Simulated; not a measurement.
# TiP, PBE0: a self-consistent calculation at fixed positions

Program: an electronic-structure code (development build), plane waves with its own PAW datasets. The cell is a known structure type with other elements put in, then strained and with its atoms displaced. It was generated, and needn't be a real material.

## Input

Lengths are in Å, energies in eV and positions fractional. Keys for the starting density, mixing and convergence are left out.

```yaml
crystal:
  lattice:
    - [-0.02525, 2.683257, 2.690905]
    - [2.662016, 0.069313, 2.596342]
    - [2.724571, 2.65125, 0.006758]
  atoms:
    - { symbol: Ti, position: [0.981665, 0.053541, 0.001706], spin: 1.0 }
    - { symbol: P, position: [0.514315, 0.499171, 0.570553] }
kpoints:
  mp_grid: { grid: [6, 6, 6], shift: [0, 0, 0] }
magnetization:
  spin_polarized: true
scf:
  occupations: { method: fermi_dirac }
hamiltonian:
  pseudopotentials: { kind: paw }
  xc: pbe0
basis:
  ecutwfc: 420
```

## Result

- Free energy: -3257.2537 eV per cell, -1628.6269 eV per atom (its zero depends on the PAW datasets)
- Energy extrapolated to zero smearing: -3257.2527 eV per cell
- Valence electrons: 17
- k-points at the start of the run: 112
- Spin: collinear
- Total spin moment of the cell: about 1.0 μB

Electrons near each atom are the smooth valence density's integral over a sphere (radii in Å: Ti 1.40, P 1.39). The spheres may overlap, only waves up to 11 Å⁻¹ are summed, and the values aren't ionic charges. The spin moments are the program's own, from other spheres that don't overlap.

| Atom | Electrons | Spin moment, μB |
|---|---|---|
| Ti 1 | 10.68 | 0.80 |
| P 2 | 4.67 | -0.04 |

Long-wave Fourier components of the smooth valence density, as its integral over the cell times exp(-iG·r), in electrons:

| h k l | d, Å | Re | Im |
|---|---|---|---|
| 1 0 0 | 3.129 | 5.43 | 1.07 |
| 1 1 1 | 3.090 | 5.54 | -0.67 |
| 0 0 1 | 3.077 | 5.59 | 0.82 |
| 0 1 0 | 2.983 | 4.94 | -2.42 |
| 0 1 1 | 2.705 | 7.42 | -2.81 |
| 1 1 0 | 2.638 | 7.57 | -1.52 |
| 1 0 1 | 2.631 | 7.49 | 0.03 |
| 1 0 -1 | 1.921 | 4.72 | 0.66 |
| 1 1 2 | 1.900 | 4.44 | -1.23 |
| 2 1 1 | 1.900 | 4.72 | -0.64 |
| 1 -1 0 | 1.872 | 4.09 | 1.89 |
| 1 2 1 | 1.858 | 3.81 | -2.41 |
| 0 1 -1 | 1.828 | 3.96 | -1.28 |
| 0 1 2 | 1.639 | 3.47 | -1.32 |

This state isn't known to be the ground state.
